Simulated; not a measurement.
# CrGa7P8, r2SCAN +U: a self-consistent calculation at fixed positions

Program: an electronic-structure code (development build), plane waves with its own PAW datasets. The cell is a crystal's, with a point defect. It was generated, and needn't be a real material.

## Input

Lengths are in Å, energies in eV and positions fractional. Keys for the starting density, mixing and convergence are left out.

```yaml
crystal:
  lattice:
    - [0.0, 5.48655135, 5.48655135]
    - [5.48655135, 0.0, 5.48655135]
    - [5.48655135, 5.48655135, 0.0]
  atoms:
    - { symbol: Cr, position: [0.0, 0.0, 0.0], spin: 1.0 }
    - { symbol: Ga, position: [0.0, 0.0, 0.5] }
    - { symbol: Ga, position: [0.0, 0.5, 0.0] }
    - { symbol: Ga, position: [0.0, 0.5, 0.5] }
    - { symbol: Ga, position: [0.5, 0.0, 0.0] }
    - { symbol: Ga, position: [0.5, 0.0, 0.5] }
    - { symbol: Ga, position: [0.5, 0.5, 0.0] }
    - { symbol: Ga, position: [0.5, 0.5, 0.5] }
    - { symbol: P, position: [0.123796522, 0.123796522, 0.123796522] }
    - { symbol: P, position: [0.123796522, 0.123796522, 0.628610433] }
    - { symbol: P, position: [0.123796522, 0.628610433, 0.123796522] }
    - { symbol: P, position: [0.125, 0.625, 0.625] }
    - { symbol: P, position: [0.628610433, 0.123796522, 0.123796522] }
    - { symbol: P, position: [0.625, 0.125, 0.625] }
    - { symbol: P, position: [0.625, 0.625, 0.125] }
    - { symbol: P, position: [0.625, 0.625, 0.625] }
kpoints:
  mp_grid: { grid: [3, 3, 3], shift: [0.0, 0.0, 0.0] }
magnetization:
  spin_polarized: true
scf:
  occupations: { method: fermi_dirac }
hamiltonian:
  pseudopotentials: { kind: paw }
  xc: r2scan
  hubbard:
    projectors: all-electron-ortho-atomic
    sites: [{ species: Cr, l: d, u_eff: 6.62 }]
basis:
  ecutwfc: 500
total_charge: 2
```

## Result

- Free energy: -36004.2663 eV per cell, -2250.2666 eV per atom (its zero depends on the PAW datasets)
- Energy extrapolated to zero smearing: -36004.1557 eV per cell
- Valence electrons: 143
- k-points at the start of the run: 4
- Spin: collinear
- Total spin moment of the cell: about 2.8 μB

Electrons near each atom are the smooth valence density's integral over a sphere (radii in Å: Cr 1.40, Ga 1.40, P 1.39). The spheres may overlap, only waves up to 11 Å⁻¹ are summed, and the values aren't ionic charges. The spin moments are the program's own, from other spheres that don't overlap.

| Atom | Electrons | Spin moment, μB |
|---|---|---|
| Cr 1 | 13.35 | 3.48 |
| Ga 2 | 12.19 | 0.00 |
| Ga 3 | 12.19 | 0.00 |
| Ga 4 | 12.19 | 0.00 |
| Ga 5 | 12.19 | 0.00 |
| Ga 6 | 12.19 | 0.00 |
| Ga 7 | 12.19 | 0.00 |
| Ga 8 | 12.18 | 0.00 |
| P 9 | 4.54 | -0.20 |
| P 10 | 4.54 | -0.20 |
| P 11 | 4.54 | -0.20 |
| P 12 | 4.53 | 0.02 |
| P 13 | 4.54 | -0.20 |
| P 14 | 4.53 | 0.02 |
| P 15 | 4.53 | 0.02 |
| P 16 | 4.53 | 0.02 |

Eigenvalues of the Hubbard occupation matrices (spin up; spin down):

- Cr 1 3d: 0.83 0.83 0.83 0.98 0.98; 0.02 0.02 0.08 0.08 0.08

Long-wave Fourier components of the smooth valence density, as its integral over the cell times exp(-iG·r), in electrons:

| h k l | d, Å | Re | Im |
|---|---|---|---|
| 0 0 1 | 6.335 | 0.93 | 0.13 |
| 0 1 0 | 6.335 | 0.93 | 0.13 |
| 1 0 0 | 6.335 | 0.93 | 0.13 |
| 1 1 1 | 6.335 | 0.93 | -0.13 |
| 0 1 1 | 5.487 | 0.97 | 0.00 |
| 1 0 1 | 5.487 | 0.97 | 0.00 |
| 1 1 0 | 5.487 | 0.97 | 0.00 |
| 0 1 -1 | 3.880 | 0.56 | 0.00 |
| 1 0 -1 | 3.880 | 0.56 | 0.00 |
| 1 1 2 | 3.880 | 0.56 | 0.00 |
| 1 2 1 | 3.880 | 0.56 | 0.00 |
| 1 -1 0 | 3.880 | 0.56 | 0.00 |
| 2 1 1 | 3.880 | 0.56 | 0.00 |
| 0 1 2 | 3.308 | 0.46 | -0.01 |

This state isn't known to be the ground state.
